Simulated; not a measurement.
# Br8Sc4Zn2, a composed functional: a self-consistent calculation at fixed positions

Program: an electronic-structure code (development build), plane waves with its own PAW datasets. The cell is a slab in vacuum. It was generated, and needn't be a real material.

## Input

Lengths are in Å, energies in eV and positions fractional. Keys for the starting density, mixing and convergence are left out.

```yaml
crystal:
  lattice:
    - [8.148077, 0.0, 0.0]
    - [-0.134054, -7.967973, 0.0]
    - [0.0, 0.0, 17.807004]
  atoms:
    - { symbol: Br, position: [0.592614, 0.941842, 0.21301] }
    - { symbol: Br, position: [0.819966, 0.196526, 0.049934] }
    - { symbol: Br, position: [0.32149, 0.206113, 0.039672] }
    - { symbol: Br, position: [0.605088, 0.429946, 0.20914] }
    - { symbol: Br, position: [0.325392, 0.670673, 0.042727] }
    - { symbol: Br, position: [0.079508, 0.432335, 0.206234] }
    - { symbol: Br, position: [0.070426, 0.93887, 0.211399] }
    - { symbol: Br, position: [0.820866, 0.666321, 0.046819] }
    - { symbol: Sc, position: [0.564814, 0.440634, 0.042077] }
    - { symbol: Sc, position: [0.831605, 0.676353, 0.211687] }
    - { symbol: Sc, position: [0.833947, 0.182353, 0.206741] }
    - { symbol: Sc, position: [0.066021, 0.44013, 0.043467] }
    - { symbol: Zn, position: [0.325171, 0.926531, 0.124451] }
    - { symbol: Zn, position: [0.341565, 0.433006, 0.291692] }
kpoints:
  mp_grid: { grid: [3, 3, 1], shift: [0.0, 0.5, 0.0] }
magnetization:
  spin_polarized: false
scf:
  occupations: { method: gaussian, width: 0.0103 }
  lower_state_search: "off"
hamiltonian:
  pseudopotentials: { kind: paw }
  xc: { exchange: rpw86, correlation: pbe }
basis:
  ecutwfc: 420
```

## Result

- Free energy: -37873.6714 eV per cell, -2705.2622 eV per atom (its zero depends on the PAW datasets)
- Energy extrapolated to zero smearing: -37873.6707 eV per cell
- Valence electrons: 124
- k-points at the start of the run: 5
- Spin: not polarised

Electrons near each atom are the smooth valence density's integral over a sphere (radii in Å: Br 1.40, Sc 1.40, Zn 1.40). The spheres may overlap, only waves up to 11 Å⁻¹ are summed, and the values aren't ionic charges.

| Atom | Electrons |
|---|---|
| Br 1 | 6.08 |
| Br 2 | 6.10 |
| Br 3 | 6.10 |
| Br 4 | 6.16 |
| Br 5 | 6.14 |
| Br 6 | 6.12 |
| Br 7 | 6.10 |
| Br 8 | 6.11 |
| Sc 9 | 9.44 |
| Sc 10 | 9.42 |
| Sc 11 | 9.46 |
| Sc 12 | 9.44 |
| Zn 13 | 11.14 |
| Zn 14 | 11.02 |

Long-wave Fourier components of the smooth valence density, as its integral over the cell times exp(-iG·r), in electrons:

| h k l | d, Å | Re | Im |
|---|---|---|---|
| 0 0 1 | 17.807 | 64.4 | -80.3 |
| 0 0 2 | 8.903 | -10.7 | -51.5 |
| 1 0 0 | 8.147 | -0.80 | -0.84 |
| 0 1 0 | 7.968 | -20.8 | -8.63 |
| 1 0 1 | 7.408 | 2.64 | -0.98 |
| 1 0 -1 | 7.408 | -1.57 | 0.92 |
| 0 1 1 | 7.273 | -13.6 | 4.58 |
| 0 1 -1 | 7.273 | -6.14 | -11.8 |
| 1 0 2 | 6.011 | 0.18 | -11.5 |
| 1 0 -2 | 6.011 | -8.19 | -4.15 |
| 0 1 2 | 5.938 | -5.89 | -6.79 |
| 0 1 -2 | 5.938 | -10.0 | 1.98 |
| 0 0 3 | 5.936 | -0.45 | -0.76 |
| 1 -1 0 | 5.745 | 0.17 | -0.47 |

This state isn't known to be the ground state.
